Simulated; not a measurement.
# Te2K6, r2SCAN: a self-consistent calculation at fixed positions

Program: an electronic-structure code (development build), plane waves with its own PAW datasets. The cell is disordered. It was generated, and needn't be a real material.

## Input

Lengths are in Å, energies in eV and positions fractional. Keys for the starting density, mixing and convergence are left out.

```yaml
crystal:
  lattice:
    - [6.709307, 0.187889, -0.000184]
    - [0.854516, 6.52513, -1.332044]
    - [-0.056049, -1.130649, 8.725896]
  atoms:
    - { symbol: Te, position: [0.323555, 0.286684, 0.42386] }
    - { symbol: Te, position: [0.941311, 0.663323, 0.551014] }
    - { symbol: K, position: [0.998103, 0.204908, 0.685289] }
    - { symbol: K, position: [0.533543, 0.202884, 0.950914] }
    - { symbol: K, position: [0.351802, 0.764029, 0.379251] }
    - { symbol: K, position: [0.006701, 0.395182, 0.1415] }
    - { symbol: K, position: [0.790845, 0.981634, 0.263184] }
    - { symbol: K, position: [0.522928, 0.618053, 0.746514] }
kpoints:
  mp_grid: { grid: [3, 3, 2], shift: [0.5, 0.5, 0.5] }
magnetization:
  spin_polarized: false
scf:
  occupations: { method: fermi_dirac }
  lower_state_search: "off"
hamiltonian:
  pseudopotentials: { kind: paw }
  xc: r2scan
basis:
  ecutwfc: 500
```

## Result

- Free energy: -23248.2952 eV per cell, -2906.0369 eV per atom (its zero depends on the PAW datasets)
- Energy extrapolated to zero smearing: -23248.2385 eV per cell
- Valence electrons: 86
- k-points at the start of the run: 9
- Spin: not polarised

Electrons near each atom are the smooth valence density's integral over a sphere (radii in Å: Te 1.40, K 1.40). The spheres may overlap, only waves up to 11 Å⁻¹ are summed, and the values aren't ionic charges.

| Atom | Electrons |
|---|---|
| Te 1 | 14.16 |
| Te 2 | 14.12 |
| K 3 | 7.83 |
| K 4 | 7.82 |
| K 5 | 7.85 |
| K 6 | 7.84 |
| K 7 | 7.82 |
| K 8 | 7.83 |

Long-wave Fourier components of the smooth valence density, as its integral over the cell times exp(-iG·r), in electrons:

| h k l | d, Å | Re | Im |
|---|---|---|---|
| 0 0 1 | 8.322 | -24.7 | -4.10 |
| 1 0 0 | 6.625 | 4.56 | -3.90 |
| 0 1 0 | 6.274 | -9.69 | -7.11 |
| 0 1 -1 | 6.041 | 10.2 | -4.59 |
| 1 0 1 | 5.294 | -14.4 | 10.7 |
| 1 0 -1 | 5.079 | -2.26 | 10.6 |
| 1 1 0 | 4.969 | -14.2 | 9.54 |
| 1 1 -1 | 4.765 | -1.00 | -12.7 |
| 0 1 1 | 4.373 | 1.75 | -16.2 |
| 1 -1 0 | 4.231 | 5.73 | 2.69 |
| 1 -1 1 | 4.213 | -5.30 | 10.8 |
| 0 0 2 | 4.161 | 3.91 | 2.66 |
| 0 1 -2 | 4.142 | -11.5 | -10.9 |
| 1 1 1 | 3.897 | 18.5 | 1.58 |

This state isn't known to be the ground state.
